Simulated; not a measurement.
# MnO6MoBa2, PBEsol: a self-consistent calculation at fixed positions

Program: an electronic-structure code (development build), plane waves with its own PAW datasets. The cell matches entry 1533568 of the Crystallography Open Database, at 1.034 times its volume per atom.

## Input

Lengths are in Å, energies in eV and positions fractional. Keys for the starting density, mixing and convergence are left out.

```yaml
crystal:
  lattice:
    - [0.0, 4.130183, 4.130183]
    - [4.130183, 0.0, 4.130183]
    - [4.130183, 4.130183, 0.0]
  atoms:
    - { symbol: Mn, position: [0.0, 0.0, 0.0] }
    - { symbol: O, position: [0.7357, 0.2643, 0.2643] }
    - { symbol: O, position: [0.2643, 0.7357, 0.2643] }
    - { symbol: O, position: [0.2643, 0.7357, 0.7357] }
    - { symbol: O, position: [0.7357, 0.2643, 0.7357] }
    - { symbol: O, position: [0.2643, 0.2643, 0.7357] }
    - { symbol: O, position: [0.7357, 0.7357, 0.2643] }
    - { symbol: Mo, position: [0.5, 0.5, 0.5] }
    - { symbol: Ba, position: [0.25, 0.25, 0.25] }
    - { symbol: Ba, position: [0.75, 0.75, 0.75] }
kpoints:
  mp_grid: { grid: [4, 4, 4], shift: [0.0, 0.0, 0.0] }
magnetization:
  spin_polarized: false
scf:
  occupations: { method: cold, width: 0.0805 }
  lower_state_search: "off"
hamiltonian:
  pseudopotentials: { kind: paw }
  xc: pbesol
basis:
  ecutwfc: 420
```

## Result

- Free energy: -23863.4904 eV per cell, -2386.3490 eV per atom (its zero depends on the PAW datasets)
- Energy extrapolated to zero smearing: -23863.4872 eV per cell
- Valence electrons: 85
- k-points at the start of the run: 8
- Spin: not polarised

Electrons near each atom are the smooth valence density's integral over a sphere (radii in Å: Mn 1.40, O 0.95, Mo 1.40, Ba 1.40). The spheres may overlap, only waves up to 11 Å⁻¹ are summed, and the values aren't ionic charges.

| Atom | Electrons |
|---|---|
| Mn 1 | 14.25 |
| O 2 | 5.64 |
| O 3 | 5.64 |
| O 4 | 5.64 |
| O 5 | 5.64 |
| O 6 | 5.64 |
| O 7 | 5.64 |
| Mo 8 | 13.57 |
| Ba 9 | 7.36 |
| Ba 10 | 7.36 |

Long-wave Fourier components of the smooth valence density, as its integral over the cell times exp(-iG·r), in electrons:

| h k l | d, Å | Re | Im |
|---|---|---|---|
| 0 0 1 | 4.769 | -0.82 | 0.00 |
| 0 1 0 | 4.769 | -0.82 | 0.00 |
| 1 0 0 | 4.769 | -0.82 | 0.00 |
| 1 1 1 | 4.769 | -0.82 | 0.00 |
| 0 1 1 | 4.130 | 21.4 | 0.00 |
| 1 0 1 | 4.130 | 21.4 | 0.00 |
| 1 1 0 | 4.130 | 21.4 | 0.00 |
| 0 1 -1 | 2.921 | 15.4 | 0.00 |
| 1 0 -1 | 2.921 | 15.4 | 0.00 |
| 1 1 2 | 2.921 | 15.4 | 0.00 |
| 1 2 1 | 2.921 | 15.4 | 0.00 |
| 1 -1 0 | 2.921 | 15.4 | 0.00 |
| 2 1 1 | 2.921 | 15.4 | 0.00 |
| 0 1 2 | 2.491 | 3.74 | 0.00 |

This state isn't known to be the ground state.
